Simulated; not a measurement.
# Be2Te2, PBE: a self-consistent calculation at fixed positions

Program: an electronic-structure code (development build), plane waves with its own PAW datasets. The cell is strained, with displaced atoms. It was generated, and needn't be a real material.

## Input

Lengths are in Å, energies in eV and positions fractional. Keys for the starting density, mixing and convergence are left out.

```yaml
crystal:
  lattice:
    - [-2.767326, -0.068792, 2.764166]
    - [2.813645, -0.032965, 2.810484]
    - [0.035827, 5.580095, -0.101758]
  atoms:
    - { symbol: Be, position: [0.046804, 0.999567, 0.025473] }
    - { symbol: Be, position: [0.4901, 0.477875, 0.526697] }
    - { symbol: Te, position: [0.973603, 0.553475, 0.259908] }
    - { symbol: Te, position: [0.531863, 0.011519, 0.756763] }
kpoints:
  mp_grid: { grid: [5, 5, 3], shift: [0.0, 0.5, 0.5] }
magnetization:
  spin_polarized: false
scf:
  occupations: { method: fermi_dirac }
  lower_state_search: "off"
hamiltonian:
  pseudopotentials: { kind: paw }
  xc: pbe
basis:
  ecutwfc: 420
```

## Result

- Free energy: -14146.4568 eV per cell, -3536.6142 eV per atom (its zero depends on the PAW datasets)
- Energy extrapolated to zero smearing: -14146.4567 eV per cell
- Valence electrons: 36
- k-points at the start of the run: 38
- Spin: not polarised

Electrons near each atom are the smooth valence density's integral over a sphere (radii in Å: Be 1.31, Te 1.40). The spheres may overlap, only waves up to 11 Å⁻¹ are summed, and the values aren't ionic charges.

| Atom | Electrons |
|---|---|
| Be 1 | 1.98 |
| Be 2 | 1.99 |
| Te 3 | 14.31 |
| Te 4 | 14.32 |

Long-wave Fourier components of the smooth valence density, as its integral over the cell times exp(-iG·r), in electrons:

| h k l | d, Å | Re | Im |
|---|---|---|---|
| 0 0 1 | 5.577 | -0.26 | 0.02 |
| 0 1 0 | 3.976 | 0.61 | 2.84 |
| 1 0 0 | 3.910 | 0.04 | 3.82 |
| 0 1 -1 | 3.264 | -1.68 | -19.5 |
| 1 0 -1 | 3.255 | 0.66 | 19.9 |
| 0 1 1 | 3.212 | 6.33 | 19.0 |
| 1 0 1 | 3.150 | -0.13 | -19.6 |
| 1 -1 0 | 2.790 | -15.6 | -3.26 |
| 0 0 2 | 2.788 | -16.7 | 1.56 |
| 1 1 0 | 2.786 | -16.3 | 3.84 |
| 1 1 -1 | 2.529 | 0.97 | -0.27 |
| 1 -1 -1 | 2.509 | 4.88 | 1.13 |
| 1 -1 1 | 2.482 | -4.65 | -0.68 |
| 1 1 1 | 2.456 | -0.62 | 0.07 |

This state isn't known to be the ground state.
